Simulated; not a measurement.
# Na2MgCl2O6, r2SCAN: a self-consistent calculation at fixed positions

Program: an electronic-structure code (development build), plane waves with its own PAW datasets. The cell is a known structure type with other elements put in, at an estimated volume. It was generated, and needn't be a real material.

## Input

Lengths are in Å, energies in eV and positions fractional. Keys for the starting density, mixing and convergence are left out.

```yaml
crystal:
  lattice:
    - [5.357138, 0.0, 0.0]
    - [-2.678569, 4.63942, 0.0]
    - [-2.678569, 1.54647, 5.928049]
  atoms:
    - { symbol: Na, position: [0.196, 0.804, 0.588] }
    - { symbol: Na, position: [0.804, 0.196, 0.412] }
    - { symbol: Mg, position: [0.0, 0.0, 0.0] }
    - { symbol: Cl, position: [0.41, 0.59, 0.23] }
    - { symbol: Cl, position: [0.59, 0.41, 0.77] }
    - { symbol: O, position: [0.703, 0.682, 0.23] }
    - { symbol: O, position: [0.318, 0.791, 0.23] }
    - { symbol: O, position: [0.209, 0.297, 0.23] }
    - { symbol: O, position: [0.297, 0.318, 0.77] }
    - { symbol: O, position: [0.682, 0.209, 0.77] }
    - { symbol: O, position: [0.791, 0.703, 0.77] }
kpoints:
  mp_grid: { grid: [4, 4, 3], shift: [0.5, 0.5, 0.0] }
magnetization:
  spin_polarized: false
scf:
  occupations: { method: fermi_dirac }
  lower_state_search: "off"
hamiltonian:
  pseudopotentials: { kind: paw }
  xc: r2scan
basis:
  ecutwfc: 500
```

## Result

- Free energy: -10463.9790 eV per cell, -951.2708 eV per atom (its zero depends on the PAW datasets)
- Energy extrapolated to zero smearing: -10463.9361 eV per cell
- Valence electrons: 78
- k-points at the start of the run: 24
- Spin: not polarised

Electrons near each atom are the smooth valence density's integral over a sphere (radii in Å: Na 1.40, Mg 1.40, Cl 1.28, O 0.95). The spheres may overlap, only waves up to 11 Å⁻¹ are summed, and the values aren't ionic charges.

| Atom | Electrons |
|---|---|
| Na 1 | 8.19 |
| Na 2 | 8.19 |
| Mg 3 | 8.98 |
| Cl 4 | 10.67 |
| Cl 5 | 10.67 |
| O 6 | 6.13 |
| O 7 | 6.13 |
| O 8 | 6.13 |
| O 9 | 6.13 |
| O 10 | 6.13 |
| O 11 | 6.13 |

Long-wave Fourier components of the smooth valence density, as its integral over the cell times exp(-iG·r), in electrons:

| h k l | d, Å | Re | Im |
|---|---|---|---|
| 0 0 1 | 5.928 | 0.71 | 0.00 |
| 1 0 0 | 4.489 | 0.12 | 0.00 |
| 0 1 0 | 4.489 | 0.12 | 0.00 |
| 1 -1 -1 | 4.489 | 0.12 | 0.00 |
| 0 1 1 | 4.113 | 9.20 | 0.00 |
| 1 0 -1 | 4.113 | 9.20 | 0.00 |
| 1 -1 0 | 4.113 | 9.20 | 0.00 |
| 1 0 1 | 3.210 | -3.36 | 0.00 |
| 0 1 -1 | 3.210 | -3.36 | 0.00 |
| 1 -1 -2 | 3.210 | -3.36 | 0.00 |
| 0 0 2 | 2.964 | -18.3 | 0.00 |
| 0 1 2 | 2.823 | 30.7 | 0.00 |
| 1 0 -2 | 2.823 | 30.7 | 0.00 |
| 1 -1 1 | 2.823 | 30.7 | 0.00 |

This state isn't known to be the ground state.
